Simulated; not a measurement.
# Ba2B4O10Cu2, PBE: a self-consistent calculation at fixed positions

Program: an electronic-structure code (development build), plane waves with its own PAW datasets. The cell is strained, with displaced atoms. It was generated, and needn't be a real material.

## Input

Lengths are in Å, energies in eV and positions fractional. Keys for the starting density, mixing and convergence are left out.

```yaml
crystal:
  lattice:
    - [3.171103, 4.513244, 0.013297]
    - [3.194099, -4.529515, 0.011043]
    - [0.804131, -0.004073, -7.805061]
  atoms:
    - { symbol: Ba, position: [0.001448, 0.009475, 0.992495] }
    - { symbol: Ba, position: [0.997787, 0.992865, 0.501562] }
    - { symbol: B, position: [0.48863, 0.871873, 0.308374] }
    - { symbol: B, position: [0.482315, 0.871006, 0.798223] }
    - { symbol: B, position: [0.124218, 0.504764, 0.199198] }
    - { symbol: B, position: [0.137206, 0.517823, 0.692094] }
    - { symbol: O, position: [0.240363, 0.755465, 0.241877] }
    - { symbol: O, position: [0.246815, 0.758289, 0.747219] }
    - { symbol: O, position: [0.54183, 0.083983, 0.373421] }
    - { symbol: O, position: [0.548843, 0.088071, 0.884979] }
    - { symbol: O, position: [0.916577, 0.459015, 0.113024] }
    - { symbol: O, position: [0.911977, 0.456606, 0.612375] }
    - { symbol: O, position: [0.654664, 0.760506, 0.275773] }
    - { symbol: O, position: [0.667946, 0.758586, 0.765554] }
    - { symbol: O, position: [0.238834, 0.337205, 0.237128] }
    - { symbol: O, position: [0.229969, 0.338031, 0.736384] }
    - { symbol: Cu, position: [0.586439, 0.4082, 0.246264] }
    - { symbol: Cu, position: [0.594554, 0.415421, 0.748738] }
kpoints:
  mp_grid: { grid: [4, 4, 3], shift: [0.0, 0.0, 0.0] }
magnetization:
  spin_polarized: false
scf:
  occupations: { method: fermi_dirac }
  lower_state_search: "off"
hamiltonian:
  pseudopotentials: { kind: paw }
  xc: pbe
basis:
  ecutwfc: 420
```

## Result

- Free energy: -31460.6310 eV per cell, -1747.8128 eV per atom (its zero depends on the PAW datasets)
- Energy extrapolated to zero smearing: -31460.5044 eV per cell
- Valence electrons: 130
- k-points at the start of the run: 26
- Spin: not polarised

Electrons near each atom are the smooth valence density's integral over a sphere (radii in Å: Ba 1.40, B 1.15, O 0.95, Cu 1.40). The spheres may overlap, only waves up to 11 Å⁻¹ are summed, and the values aren't ionic charges.

| Atom | Electrons |
|---|---|
| Ba 1 | 7.38 |
| Ba 2 | 7.39 |
| B 3 | 6.12 |
| B 4 | 5.56 |
| B 5 | 5.85 |
| B 6 | 5.75 |
| O 7 | 6.01 |
| O 8 | 6.11 |
| O 9 | 5.97 |
| O 10 | 5.85 |
| O 11 | 5.89 |
| O 12 | 5.85 |
| O 13 | 5.96 |
| O 14 | 5.90 |
| O 15 | 5.96 |
| O 16 | 5.96 |
| Cu 17 | 19.28 |
| Cu 18 | 19.27 |

Long-wave Fourier components of the smooth valence density, as the integral over the cell of the density times exp(-iG·r), in electrons:

| h k l | d, Å | Re | Im |
|---|---|---|---|
| 0 0 1 | 7.808 | 0.10 | 0.16 |
| 0 1 0 | 5.200 | -22.8 | -10.8 |
| 1 0 0 | 5.176 | -22.1 | 11.2 |
| 1 -1 0 | 4.521 | 6.43 | -18.6 |
| 0 1 1 | 4.500 | -0.87 | -1.47 |
| 1 0 1 | 4.483 | -1.13 | 1.08 |
| 0 1 -1 | 4.174 | 0.73 | -0.85 |
| 1 0 -1 | 4.163 | 0.96 | -1.51 |
| 1 -1 -1 | 3.914 | -0.47 | -0.77 |
| 1 -1 1 | 3.912 | -0.50 | 0.44 |
| 0 0 2 | 3.904 | -54.9 | -0.33 |
| 0 1 2 | 3.252 | 34.6 | 24.8 |
| 1 0 2 | 3.245 | 35.3 | -22.8 |
| 1 1 0 | 3.167 | 13.7 | -0.76 |

This state isn't known to be the ground state.
